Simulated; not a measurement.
# Nb3CsO10Sr2, r2SCAN: a self-consistent calculation at fixed positions

Program: an electronic-structure code (development build), plane waves with its own PAW datasets. The cell is strained, with displaced atoms. It was generated, and needn't be a real material.

## Input

Lengths are in Å, energies in eV and positions fractional. Keys for the starting density, mixing and convergence are left out.

```yaml
crystal:
  lattice:
    - [3.9063235, 0.0092087, 0.03007396]
    - [0.0092087, 3.88846293, 0.02350896]
    - [0.11862735, 0.09273155, 15.34892349]
  atoms:
    - { symbol: Nb, position: [0.99219032, 0.00777492, 0.28418322] }
    - { symbol: Nb, position: [0.99086651, 0.9913033, 0.71778979] }
    - { symbol: Cs, position: [0.50649756, 0.50500241, 0.49797831] }
    - { symbol: Nb, position: [0.99765815, 0.0022073, 0.00107643] }
    - { symbol: O, position: [0.99195349, 0.99578433, 0.13090656] }
    - { symbol: O, position: [0.99951453, 0.99638726, 0.87521953] }
    - { symbol: O, position: [0.99374331, 0.49562696, 0.99920239] }
    - { symbol: O, position: [0.49597571, 0.99574915, 0.99849956] }
    - { symbol: Sr, position: [0.50386724, 0.50162604, 0.14454976] }
    - { symbol: Sr, position: [0.49997388, 0.50679285, 0.85461129] }
    - { symbol: O, position: [0.99093249, 0.99600204, 0.3891547] }
    - { symbol: O, position: [0.99702125, 0.99410698, 0.61013418] }
    - { symbol: O, position: [0.99763897, 0.50736787, 0.26045244] }
    - { symbol: O, position: [0.49632915, 0.99488502, 0.25900943] }
    - { symbol: O, position: [0.99462133, 0.49925075, 0.73940277] }
    - { symbol: O, position: [0.49758781, 0.00113054, 0.74144321] }
kpoints:
  mp_grid: { grid: [5, 5, 2], shift: [0.0, 0.0, 0.0] }
magnetization:
  spin_polarized: false
scf:
  occupations: { method: fermi_dirac }
  lower_state_search: "off"
hamiltonian:
  pseudopotentials: { kind: paw }
  xc: r2scan
basis:
  ecutwfc: 500
```

## Result

- Free energy: -32194.7659 eV per cell, -2012.1729 eV per atom (its zero depends on the PAW datasets)
- Energy extrapolated to zero smearing: -32194.7659 eV per cell
- Valence electrons: 128
- k-points at the start of the run: 26
- Spin: not polarised

Electrons near each atom are the smooth valence density's integral over a sphere (radii in Å: Nb 1.40, Cs 1.40, O 0.95, Sr 1.40). The spheres may overlap, only waves up to 11 Å⁻¹ are summed, and the values aren't ionic charges.

| Atom | Electrons |
|---|---|
| Nb 1 | 12.88 |
| Nb 2 | 12.72 |
| Cs 3 | 6.68 |
| Nb 4 | 12.31 |
| O 5 | 5.75 |
| O 6 | 5.77 |
| O 7 | 5.86 |
| O 8 | 5.85 |
| Sr 9 | 8.05 |
| Sr 10 | 8.05 |
| O 11 | 5.98 |
| O 12 | 5.90 |
| O 13 | 5.84 |
| O 14 | 5.83 |
| O 15 | 5.84 |
| O 16 | 5.84 |

Long-wave Fourier components of the smooth valence density, as the integral over the cell of the density times exp(-iG·r), in electrons:

| h k l | d, Å | Re | Im |
|---|---|---|---|
| 0 0 1 | 15.347 | 20.2 | -0.24 |
| 0 0 2 | 7.673 | -16.2 | 0.47 |
| 0 0 3 | 5.116 | 14.4 | 0.05 |
| 1 0 0 | 3.906 | 29.2 | 2.15 |
| 0 1 0 | 3.888 | 29.2 | 1.32 |
| 0 0 4 | 3.837 | 23.6 | 0.57 |
| 1 0 1 | 3.799 | 1.30 | -0.37 |
| 0 1 1 | 3.780 | 0.77 | -0.30 |
| 1 0 -1 | 3.771 | 0.85 | -0.01 |
| 0 1 -1 | 3.758 | 1.83 | -0.03 |
| 1 0 2 | 3.503 | -5.78 | -0.52 |
| 0 1 2 | 3.485 | -5.86 | -0.30 |
| 1 0 -2 | 3.459 | -6.11 | -0.37 |
| 0 1 -2 | 3.452 | -6.10 | -0.49 |

This state isn't known to be the ground state.
